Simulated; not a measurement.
# NAuLa3, r2SCAN: a self-consistent calculation at fixed positions

Program: an electronic-structure code (development build), plane waves with its own PAW datasets. The cell is a known structure type with other elements put in, then strained and with its atoms displaced. It was generated, and needn't be a real material.

## Input

Lengths are in Å, energies in eV and positions fractional. Keys for the starting density, mixing and convergence are left out.

```yaml
crystal:
  lattice:
    - [4.902176, 0.049342, -0.021956]
    - [0.049342, 4.878784, -0.013409]
    - [-0.021956, -0.013409, 4.870455]
  atoms:
    - { symbol: "N", position: [0.450533, 0.516795, 0.463329] }
    - { symbol: Au, position: [0.996734, 0.010098, 0.034592] }
    - { symbol: La, position: [0.994488, 0.463601, 0.486415] }
    - { symbol: La, position: [0.463801, 0.975974, 0.495636] }
    - { symbol: La, position: [0.497176, 0.50089, 0.984134] }
kpoints:
  mp_grid: { grid: [4, 4, 4], shift: [0.0, 0.0, 0.0] }
magnetization:
  spin_polarized: false
scf:
  occupations: { method: tetrahedron }
  lower_state_search: "off"
hamiltonian:
  pseudopotentials: { kind: paw }
  xc: r2scan
basis:
  ecutwfc: 500
```

## Result

- Free energy: -32346.2787 eV per cell, -6469.2557 eV per atom (its zero depends on the PAW datasets)
- Valence electrons: 57
- k-points at the start of the run: 36
- Spin: not polarised

Electrons near each atom are the smooth valence density's integral over a sphere (radii in Å: N 1.02, Au 1.40, La 1.40). The spheres may overlap, only waves up to 11 Å⁻¹ are summed, and the values aren't ionic charges.

| Atom | Electrons |
|---|---|
| N 1 | 5.05 |
| Au 2 | 17.86 |
| La 3 | 8.41 |
| La 4 | 8.42 |
| La 5 | 8.37 |

Long-wave Fourier components of the smooth valence density, as its integral over the cell times exp(-iG·r), in electrons:

| h k l | d, Å | Re | Im |
|---|---|---|---|
| 1 0 0 | 4.901 | 4.57 | -2.59 |
| 0 1 0 | 4.878 | 4.29 | -1.02 |
| 0 0 1 | 4.870 | 3.92 | -4.56 |
| 1 1 0 | 3.493 | 12.5 | -2.88 |
| 1 0 -1 | 3.470 | 11.6 | 5.09 |
| 0 1 -1 | 3.456 | 11.7 | 1.31 |
| 1 0 1 | 3.439 | 11.2 | -0.45 |
| 0 1 1 | 3.437 | 11.4 | -3.00 |
| 1 -1 0 | 3.423 | 11.8 | 3.40 |
| 1 1 -1 | 2.852 | 18.2 | 3.61 |
| 1 1 1 | 2.825 | 17.8 | -1.27 |
| 1 -1 -1 | 2.804 | 17.6 | 1.54 |
| 1 -1 1 | 2.797 | 18.6 | -3.08 |
| 2 0 0 | 2.451 | 19.5 | 3.57 |

This state isn't known to be the ground state.
